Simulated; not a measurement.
# Ge4S8, a composed functional: a self-consistent calculation at fixed positions

Program: an electronic-structure code (development build), plane waves with its own PAW datasets. The cell is a known structure type with other elements put in, at an estimated volume. It was generated, and needn't be a real material.

## Input

Lengths are in Å, energies in eV and positions fractional. Keys for the starting density, mixing and convergence are left out.

```yaml
crystal:
  lattice:
    - [6.738808, 0.0, 0.0]
    - [0.0, 6.738808, 0.0]
    - [0.0, 0.0, 6.738808]
  atoms:
    - { symbol: Ge, position: [0.0, 0.0, 0.0] }
    - { symbol: Ge, position: [0.5, 0.0, 0.5] }
    - { symbol: Ge, position: [0.5, 0.5, 0.0] }
    - { symbol: Ge, position: [0.0, 0.5, 0.5] }
    - { symbol: S, position: [0.625, 0.625, 0.625] }
    - { symbol: S, position: [0.875, 0.375, 0.125] }
    - { symbol: S, position: [0.125, 0.875, 0.375] }
    - { symbol: S, position: [0.375, 0.125, 0.875] }
    - { symbol: S, position: [0.375, 0.375, 0.375] }
    - { symbol: S, position: [0.125, 0.625, 0.875] }
    - { symbol: S, position: [0.875, 0.125, 0.625] }
    - { symbol: S, position: [0.625, 0.875, 0.125] }
kpoints:
  mp_grid: { grid: [3, 3, 3], shift: [0.5, 0.5, 0.5] }
magnetization:
  spin_polarized: false
scf:
  occupations: { method: fermi_dirac }
  lower_state_search: "off"
hamiltonian:
  pseudopotentials: { kind: paw }
  xc: { exchange: { rpbe: 0.52, rpw86: 0.48 }, correlation: pbe }
basis:
  ecutwfc: 420
```

## Result

- Free energy: -24534.3952 eV per cell, -2044.5329 eV per atom (its zero depends on the PAW datasets)
- Energy extrapolated to zero smearing: -24534.1819 eV per cell
- Valence electrons: 104
- k-points at the start of the run: 4
- Spin: not polarised

Electrons near each atom are the smooth valence density's integral over a sphere (radii in Å: Ge 1.40, S 1.32). The spheres may overlap, only waves up to 11 Å⁻¹ are summed, and the values aren't ionic charges.

| Atom | Electrons |
|---|---|
| Ge 1 | 12.41 |
| Ge 2 | 12.41 |
| Ge 3 | 12.41 |
| Ge 4 | 12.41 |
| S 5 | 4.98 |
| S 6 | 4.98 |
| S 7 | 4.98 |
| S 8 | 4.98 |
| S 9 | 4.98 |
| S 10 | 4.98 |
| S 11 | 4.98 |
| S 12 | 4.98 |

Long-wave Fourier components of the smooth valence density, as its integral over the cell times exp(-iG·r), in electrons:

| h k l | d, Å | Re | Im |
|---|---|---|---|
| 1 1 1 | 3.891 | 32.9 | 0.00 |
| 1 1 -1 | 3.891 | 32.9 | 0.00 |
| 1 -1 1 | 3.891 | 32.9 | 0.00 |
| 1 -1 -1 | 3.891 | 32.9 | 0.00 |
| 0 0 2 | 3.369 | 40.5 | 0.00 |
| 0 2 0 | 3.369 | 40.5 | 0.00 |
| 2 0 0 | 3.369 | 40.5 | 0.00 |
| 0 2 1 | 3.014 | 14.6 | 0.00 |
| 0 2 -1 | 3.014 | -14.6 | 0.00 |
| 1 0 2 | 3.014 | 14.6 | 0.00 |
| 1 0 -2 | 3.014 | -14.6 | 0.00 |
| 2 1 0 | 3.014 | 14.6 | 0.00 |
| 2 -1 0 | 3.014 | -14.6 | 0.00 |
| 1 1 2 | 2.751 | -8.66 | 0.00 |

This state isn't known to be the ground state.
